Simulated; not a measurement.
# La3Mg, PBE: a self-consistent calculation at fixed positions

Program: an electronic-structure code (development build), plane waves with its own PAW datasets. The cell is a known structure type with other elements put in, at an estimated volume. It was generated, and needn't be a real material.

## Input

Lengths are in Å, energies in eV and positions fractional. Keys for the starting density, mixing and convergence are left out.

```yaml
crystal:
  lattice:
    - [4.939893, 0.0, 0.0]
    - [0.0, 4.939893, 0.0]
    - [0.0, 0.0, 4.939893]
  atoms:
    - { symbol: La, position: [0.0, 0.5, 0.5] }
    - { symbol: La, position: [0.5, 0.0, 0.5] }
    - { symbol: La, position: [0.5, 0.5, 0.0] }
    - { symbol: Mg, position: [0.0, 0.0, 0.0] }
kpoints:
  mp_grid: { grid: [4, 4, 4], shift: [0.5, 0.5, 0.5] }
magnetization:
  spin_polarized: false
scf:
  occupations: { method: fermi_dirac }
  lower_state_search: "off"
hamiltonian:
  pseudopotentials: { kind: paw }
  xc: pbe
basis:
  ecutwfc: 420
```

## Result

- Free energy: -20674.0539 eV per cell, -5168.5135 eV per atom (its zero depends on the PAW datasets)
- Energy extrapolated to zero smearing: -20673.9550 eV per cell
- Valence electrons: 43
- k-points at the start of the run: 4
- Spin: not polarised

Electrons near each atom are the smooth valence density's integral over a sphere (radii in Å: La 1.40, Mg 1.40). The spheres may overlap, only waves up to 11 Å⁻¹ are summed, and the values aren't ionic charges.

| Atom | Electrons |
|---|---|
| La 1 | 8.34 |
| La 2 | 8.34 |
| La 3 | 8.34 |
| Mg 4 | 8.97 |

Long-wave Fourier components of the smooth valence density, as its integral over the cell times exp(-iG·r), in electrons:

| h k l | d, Å | Re | Im |
|---|---|---|---|
| 0 0 1 | 4.940 | 1.26 | 0.00 |
| 0 1 0 | 4.940 | 1.26 | 0.00 |
| 1 0 0 | 4.940 | 1.26 | 0.00 |
| 0 1 1 | 3.493 | 2.61 | 0.00 |
| 0 1 -1 | 3.493 | 2.61 | 0.00 |
| 1 0 1 | 3.493 | 2.61 | 0.00 |
| 1 0 -1 | 3.493 | 2.61 | 0.00 |
| 1 1 0 | 3.493 | 2.61 | 0.00 |
| 1 -1 0 | 3.493 | 2.61 | 0.00 |
| 1 1 1 | 2.852 | 17.7 | 0.00 |
| 1 1 -1 | 2.852 | 17.7 | 0.00 |
| 1 -1 1 | 2.852 | 17.7 | 0.00 |
| 1 -1 -1 | 2.852 | 17.7 | 0.00 |
| 0 0 2 | 2.470 | 14.4 | 0.00 |

This state isn't known to be the ground state.
